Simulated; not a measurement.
# S2O8, a composed functional: a self-consistent calculation at fixed positions

Program: an electronic-structure code (development build), plane waves with its own PAW datasets. The cell is a crystal's, with a point defect. It was generated, and needn't be a real material.

## Input

Lengths are in Å, energies in eV and positions fractional. Keys for the starting density, mixing and convergence are left out.

```yaml
crystal:
  lattice:
    - [-1.865073, 3.346074, 3.749442]
    - [3.513009, -0.02953, -0.084779]
    - [1.813404, 3.325531, -3.757498]
  atoms:
    - { symbol: S, position: [0.40193, 0.903343, 0.604966] }
    - { symbol: S, position: [0.634997, 0.144667, 0.400876] }
    - { symbol: O, position: [0.666839, 0.974352, 0.6758] }
    - { symbol: O, position: [0.325249, 0.986381, 0.306722] }
    - { symbol: O, position: [0.259005, 0.443798, 0.728213] }
    - { symbol: O, position: [0.256845, 0.081828, 0.745232] }
    - { symbol: O, position: [0.735517, 0.898972, 0.277531] }
    - { symbol: O, position: [0.755298, 0.579884, 0.242936] }
    - { symbol: O, position: [0.920345, 0.395369, 0.100744] }
    - { symbol: O, position: [0.088645, 0.613756, 0.897095] }
kpoints:
  mp_grid: { grid: [4, 6, 4], shift: [0.5, 0.5, 0.5] }
magnetization:
  spin_polarized: false
scf:
  occupations: { method: fermi_dirac }
  lower_state_search: "off"
hamiltonian:
  pseudopotentials: { kind: paw }
  xc: { exchange: { rpbe: 0.61, slater: 0.39 }, correlation: lyp }
basis:
  ecutwfc: 420
```

## Result

- Free energy: -6209.8345 eV per cell, -620.9834 eV per atom (its zero depends on the PAW datasets)
- Energy extrapolated to zero smearing: -6209.7878 eV per cell
- Valence electrons: 60
- k-points at the start of the run: 48
- Spin: not polarised

Electrons near each atom are the smooth valence density's integral over a sphere (radii in Å: S 1.32, O 0.95). The spheres may overlap, only waves up to 11 Å⁻¹ are summed, and the values aren't ionic charges.

| Atom | Electrons |
|---|---|
| S 1 | 11.72 |
| S 2 | 11.60 |
| O 3 | 6.64 |
| O 4 | 6.13 |
| O 5 | 6.49 |
| O 6 | 6.40 |
| O 7 | 6.45 |
| O 8 | 6.50 |
| O 9 | 5.83 |
| O 10 | 5.86 |

Long-wave Fourier components of the smooth valence density, as its integral over the cell times exp(-iG·r), in electrons:

| h k l | d, Å | Re | Im |
|---|---|---|---|
| 0 0 1 | 4.967 | -3.93 | -0.14 |
| 1 0 0 | 4.952 | -2.85 | 0.26 |
| 1 0 -1 | 3.708 | -3.83 | -0.17 |
| 1 0 1 | 3.336 | 27.3 | -1.38 |
| 1 -1 -1 | 3.231 | 5.01 | -1.76 |
| 1 -1 0 | 3.127 | -10.2 | 0.10 |
| 0 1 0 | 3.117 | 5.08 | 1.66 |
| 0 1 1 | 3.086 | -9.92 | 0.39 |
| 0 0 2 | 2.483 | -16.5 | -0.82 |
| 2 0 0 | 2.476 | -14.8 | -0.19 |
| 2 -1 -1 | 2.439 | -14.3 | 0.69 |
| 1 -1 -2 | 2.423 | -12.5 | 0.58 |
| 0 1 -1 | 2.345 | -11.8 | -0.04 |
| 2 -1 0 | 2.337 | -8.30 | 0.53 |

This state isn't known to be the ground state.
